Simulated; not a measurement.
# Tl2Ir2Br2, revPBE0: a self-consistent calculation at fixed positions

Program: an electronic-structure code (development build), plane waves with its own PAW datasets. The cell is a known structure type with other elements put in, at an estimated volume. It was generated, and needn't be a real material.

## Input

Lengths are in Å, energies in eV and positions fractional. Keys for the starting density, mixing and convergence are left out.

```yaml
crystal:
  lattice:
    - [4.050291, 0.0, 0.0]
    - [0.0, 4.050291, 0.0]
    - [0.0, 0.0, 8.379556]
  atoms:
    - { symbol: Tl, position: [0.0, 0.5, 0.153] }
    - { symbol: Tl, position: [0.5, 0.0, 0.847] }
    - { symbol: Ir, position: [0.0, 0.0, 0.0] }
    - { symbol: Ir, position: [0.5, 0.5, 0.0] }
    - { symbol: Br, position: [0.0, 0.5, 0.65] }
    - { symbol: Br, position: [0.5, 0.0, 0.35] }
kpoints:
  mp_grid: { grid: [3, 3, 1], shift: [0, 0, 0] }
magnetization:
  spin_polarized: false
scf:
  occupations: { method: fermi_dirac, width: 0.0151 }
hamiltonian:
  pseudopotentials: { kind: paw }
  xc: revpbe0
basis:
  ecutwfc: 420
```

## Result

The hybrid ran on the mesh above. Its free energy and density were then corrected to a 5×5×2 mesh, by adding the change that a revPBE run showed between the two meshes.

- Free energy: -52356.3211 eV per cell, -8726.0535 eV per atom (its zero depends on the PAW datasets)
- Valence electrons: 74
- k-points at the start of the run: 3
- Spin: not polarised

Electrons near each atom are the smooth valence density's integral over a sphere (radii in Å: Tl 1.40, Ir 1.40, Br 1.40). The spheres may overlap, only waves up to 11 Å⁻¹ are summed, and the values aren't ionic charges.

| Atom | Electrons |
|---|---|
| Tl 1 | 11.96 |
| Tl 2 | 11.96 |
| Ir 3 | 16.61 |
| Ir 4 | 16.61 |
| Br 5 | 5.96 |
| Br 6 | 5.96 |

Long-wave Fourier components of the smooth valence density, as its integral over the cell times exp(-iG·r), in electrons:

| h k l | d, Å | Re | Im |
|---|---|---|---|
| 0 0 1 | 8.380 | 37.6 | 0.00 |
| 0 0 2 | 4.190 | 16.8 | 0.00 |
| 0 1 1 | 3.647 | 0.00 | 7.11 |
| 0 1 -1 | 3.647 | 0.00 | -7.11 |
| 1 0 1 | 3.647 | 0.00 | -7.11 |
| 1 0 -1 | 3.647 | 0.00 | 7.11 |
| 0 1 2 | 2.912 | 0.00 | 17.7 |
| 0 1 -2 | 2.912 | 0.00 | -17.7 |
| 1 0 2 | 2.912 | 0.00 | -17.7 |
| 1 0 -2 | 2.912 | 0.00 | 17.7 |
| 1 1 0 | 2.864 | 1.05 | 0.00 |
| 1 -1 0 | 2.864 | 1.05 | 0.00 |
| 0 0 3 | 2.793 | 10.8 | 0.00 |
| 1 1 1 | 2.710 | 13.6 | 0.00 |

This state isn't known to be the ground state.
